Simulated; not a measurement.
# Os4B8, PBE: a self-consistent calculation at fixed positions

Program: an electronic-structure code (development build), plane waves with its own PAW datasets. The cell is disordered. It was generated, and needn't be a real material.

## Input

Lengths are in Å, energies in eV and positions fractional. Keys for the starting density, mixing and convergence are left out.

```yaml
crystal:
  lattice:
    - [4.580116, 0.574194, 0.016675]
    - [0.801854, 4.892929, 0.189387]
    - [0.828208, -0.670173, 5.375143]
  atoms:
    - { symbol: Os, position: [0.892138, 0.370495, 0.481231] }
    - { symbol: Os, position: [0.464025, 0.707463, 0.819814] }
    - { symbol: Os, position: [0.810737, 0.108642, 0.086088] }
    - { symbol: Os, position: [0.261873, 0.322998, 0.033264] }
    - { symbol: B, position: [0.506512, 0.618518, 0.326023] }
    - { symbol: B, position: [0.121046, 0.088177, 0.734312] }
    - { symbol: B, position: [0.969303, 0.60915, 0.807895] }
    - { symbol: B, position: [0.142075, 0.732276, 0.53272] }
    - { symbol: B, position: [0.833827, 0.666699, 0.14091] }
    - { symbol: B, position: [0.331239, 0.345893, 0.616835] }
    - { symbol: B, position: [0.173305, 0.770019, 0.193959] }
    - { symbol: B, position: [0.753899, 0.949203, 0.471528] }
kpoints:
  mp_grid: { grid: [4, 4, 4], shift: [0.0, 0.0, 0.5] }
magnetization:
  spin_polarized: false
scf:
  occupations: { method: fermi_dirac }
  lower_state_search: "off"
hamiltonian:
  pseudopotentials: { kind: paw }
  xc: pbe
basis:
  ecutwfc: 420
```

## Result

- Free energy: -46777.6630 eV per cell, -3898.1386 eV per atom (its zero depends on the PAW datasets)
- Energy extrapolated to zero smearing: -46777.5732 eV per cell
- Valence electrons: 88
- k-points at the start of the run: 32
- Spin: not polarised

Electrons near each atom are the smooth valence density's integral over a sphere (radii in Å: Os 1.40, B 1.15). The spheres may overlap, only waves up to 11 Å⁻¹ are summed, and the values aren't ionic charges.

| Atom | Electrons |
|---|---|
| Os 1 | 15.33 |
| Os 2 | 15.13 |
| Os 3 | 15.22 |
| Os 4 | 15.37 |
| B 5 | 3.13 |
| B 6 | 3.16 |
| B 7 | 3.28 |
| B 8 | 3.32 |
| B 9 | 3.33 |
| B 10 | 2.98 |
| B 11 | 3.31 |
| B 12 | 2.66 |

Long-wave Fourier components of the smooth valence density, as the integral over the cell of the density times exp(-iG·r), in electrons:

| h k l | d, Å | Re | Im |
|---|---|---|---|
| 0 0 1 | 5.398 | 12.3 | 0.92 |
| 0 1 0 | 4.733 | -9.35 | -9.46 |
| 1 0 0 | 4.369 | 5.06 | 1.67 |
| 1 1 0 | 3.820 | 4.53 | -6.79 |
| 0 1 -1 | 3.756 | 19.0 | 1.50 |
| 1 0 1 | 3.701 | -0.37 | -18.2 |
| 0 1 1 | 3.390 | -3.78 | -6.54 |
| 1 1 1 | 3.208 | 9.72 | 12.1 |
| 1 0 -1 | 3.155 | -14.7 | 1.34 |
| 1 1 -1 | 3.036 | -8.82 | 12.4 |
| 1 -1 0 | 2.823 | -1.23 | 19.4 |
| 0 0 2 | 2.699 | 12.2 | -3.93 |
| 1 -1 1 | 2.691 | 10.4 | 11.5 |
| 1 0 2 | 2.483 | 12.0 | -4.23 |

This state isn't known to be the ground state.
